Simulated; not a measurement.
# Se2Cu3Cl2O6Be, PBE: a self-consistent calculation at fixed positions

Program: an electronic-structure code (development build), plane waves with its own PAW datasets. The cell is a crystal's, with a point defect. It was generated, and needn't be a real material.

## Input

Lengths are in Å, energies in eV and positions fractional. Keys for the starting density, mixing and convergence are left out.

```yaml
crystal:
  lattice:
    - [4.527151, 3.263502, 0.038199]
    - [4.442017, -3.141161, 0.11093]
    - [2.514381, 0.119143, -7.016952]
  atoms:
    - { symbol: Se, position: [0.849781, 0.823691, 0.740411] }
    - { symbol: Se, position: [0.124749, 0.151964, 0.273262] }
    - { symbol: Cu, position: [0.99564, 0.035502, 0.003536] }
    - { symbol: Cu, position: [0.441446, 0.433208, 0.800449] }
    - { symbol: Cu, position: [0.580944, 0.553765, 0.19861] }
    - { symbol: Cl, position: [0.295181, 0.257473, 0.646799] }
    - { symbol: Cl, position: [0.728124, 0.707359, 0.375684] }
    - { symbol: O, position: [0.740327, 0.10132, 0.850281] }
    - { symbol: O, position: [0.870071, 0.254483, 0.157978] }
    - { symbol: O, position: [0.226573, 0.931327, 0.149417] }
    - { symbol: O, position: [0.094975, 0.701493, 0.871367] }
    - { symbol: O, position: [0.344849, 0.362103, 0.123509] }
    - { symbol: O, position: [0.636477, 0.658386, 0.904694] }
    - { symbol: Be, position: [0.836501, 0.241653, 0.473084] }
kpoints:
  mp_grid: { grid: [4, 4, 3], shift: [0.0, 0.0, 0.0] }
magnetization:
  spin_polarized: false
scf:
  occupations: { method: fermi_dirac }
  lower_state_search: "off"
hamiltonian:
  pseudopotentials: { kind: paw }
  xc: pbe
basis:
  ecutwfc: 420
```

## Result

- Free energy: -36457.6541 eV per cell, -2604.1182 eV per atom (its zero depends on the PAW datasets)
- Energy extrapolated to zero smearing: -36457.5781 eV per cell
- Valence electrons: 141
- k-points at the start of the run: 26
- Spin: not polarised

Electrons near each atom are the smooth valence density's integral over a sphere (radii in Å: Se 1.40, Cu 1.40, Cl 1.28, O 0.95, Be 1.31). The spheres may overlap, only waves up to 11 Å⁻¹ are summed, and the values aren't ionic charges.

| Atom | Electrons |
|---|---|
| Se 1 | 16.32 |
| Se 2 | 17.18 |
| Cu 3 | 19.76 |
| Cu 4 | 18.68 |
| Cu 5 | 18.78 |
| Cl 6 | 6.27 |
| Cl 7 | 6.25 |
| O 8 | 5.73 |
| O 9 | 5.89 |
| O 10 | 5.98 |
| O 11 | 5.69 |
| O 12 | 5.53 |
| O 13 | 5.67 |
| Be 14 | 1.93 |

Long-wave Fourier components of the smooth valence density, as its integral over the cell times exp(-iG·r), in electrons:

| h k l | d, Å | Re | Im |
|---|---|---|---|
| 0 0 1 | 7.056 | 39.2 | -1.33 |
| 1 0 0 | 5.156 | 3.98 | 5.66 |
| 0 1 0 | 5.069 | -1.97 | -6.11 |
| 1 0 1 | 4.666 | -0.33 | -3.64 |
| 0 1 1 | 4.502 | -6.65 | -3.18 |
| 1 1 1 | 4.299 | -23.2 | -6.52 |
| 1 1 0 | 4.246 | 29.8 | -4.48 |
| 0 1 -1 | 3.816 | 16.7 | -0.51 |
| 1 0 -1 | 3.794 | 12.8 | 4.81 |
| 0 0 2 | 3.528 | -35.9 | 1.62 |
| 1 1 2 | 3.281 | -9.00 | -4.56 |
| 1 0 2 | 3.255 | 13.7 | -0.17 |
| 1 1 -1 | 3.211 | 79.3 | 4.35 |
| 1 -1 0 | 3.201 | 70.7 | -0.19 |

This state isn't known to be the ground state.
